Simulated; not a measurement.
# Mg2Si2, PBE: a self-consistent calculation at fixed positions

Program: an electronic-structure code (development build), plane waves with its own PAW datasets. The cell is a known structure type with other elements put in, at an estimated volume. It was generated, and needn't be a real material.

## Input

Lengths are in Å, energies in eV and positions fractional. Keys for the starting density, mixing and convergence are left out.

```yaml
crystal:
  lattice:
    - [4.22543, 0.0, 0.0]
    - [0.0, 4.22543, 0.0]
    - [0.0, 0.0, 4.051984]
  atoms:
    - { symbol: Mg, position: [0.0, 0.5, 0.5] }
    - { symbol: Mg, position: [0.5, 0.0, 0.5] }
    - { symbol: Si, position: [0.0, 0.0, 0.0] }
    - { symbol: Si, position: [0.5, 0.5, 0.0] }
kpoints:
  mp_grid: { grid: [4, 4, 5], shift: [0.0, 0.0, 0.0] }
magnetization:
  spin_polarized: false
scf:
  occupations: { method: fermi_dirac }
  lower_state_search: "off"
hamiltonian:
  pseudopotentials: { kind: paw }
  xc: pbe
basis:
  ecutwfc: 420
```

## Result

- Free energy: -5118.8560 eV per cell, -1279.7140 eV per atom (its zero depends on the PAW datasets)
- Energy extrapolated to zero smearing: -5118.8258 eV per cell
- Valence electrons: 28
- k-points at the start of the run: 18
- Spin: not polarised

Electrons near each atom are the smooth valence density's integral over a sphere (radii in Å: Mg 1.40, Si 1.40). The spheres may overlap, only waves up to 11 Å⁻¹ are summed, and the values aren't ionic charges.

| Atom | Electrons |
|---|---|
| Mg 1 | 8.99 |
| Mg 2 | 8.99 |
| Si 3 | 3.09 |
| Si 4 | 3.09 |

Long-wave Fourier components of the smooth valence density, as its integral over the cell times exp(-iG·r), in electrons:

| h k l | d, Å | Re | Im |
|---|---|---|---|
| 0 0 1 | 4.052 | -12.0 | 0.00 |
| 1 1 0 | 2.988 | -12.0 | 0.00 |
| 1 -1 0 | 2.988 | -12.0 | 0.00 |
| 1 1 1 | 2.405 | 13.5 | 0.00 |
| 1 1 -1 | 2.405 | 13.5 | 0.00 |
| 1 -1 1 | 2.405 | 13.5 | 0.00 |
| 1 -1 -1 | 2.405 | 13.5 | 0.00 |
| 0 2 0 | 2.113 | 12.1 | 0.00 |
| 2 0 0 | 2.113 | 12.1 | 0.00 |
| 0 0 2 | 2.026 | 11.4 | 0.00 |
| 0 2 1 | 1.873 | -11.2 | 0.00 |
| 0 2 -1 | 1.873 | -11.2 | 0.00 |
| 2 0 1 | 1.873 | -11.2 | 0.00 |
| 2 0 -1 | 1.873 | -11.2 | 0.00 |

This state isn't known to be the ground state.
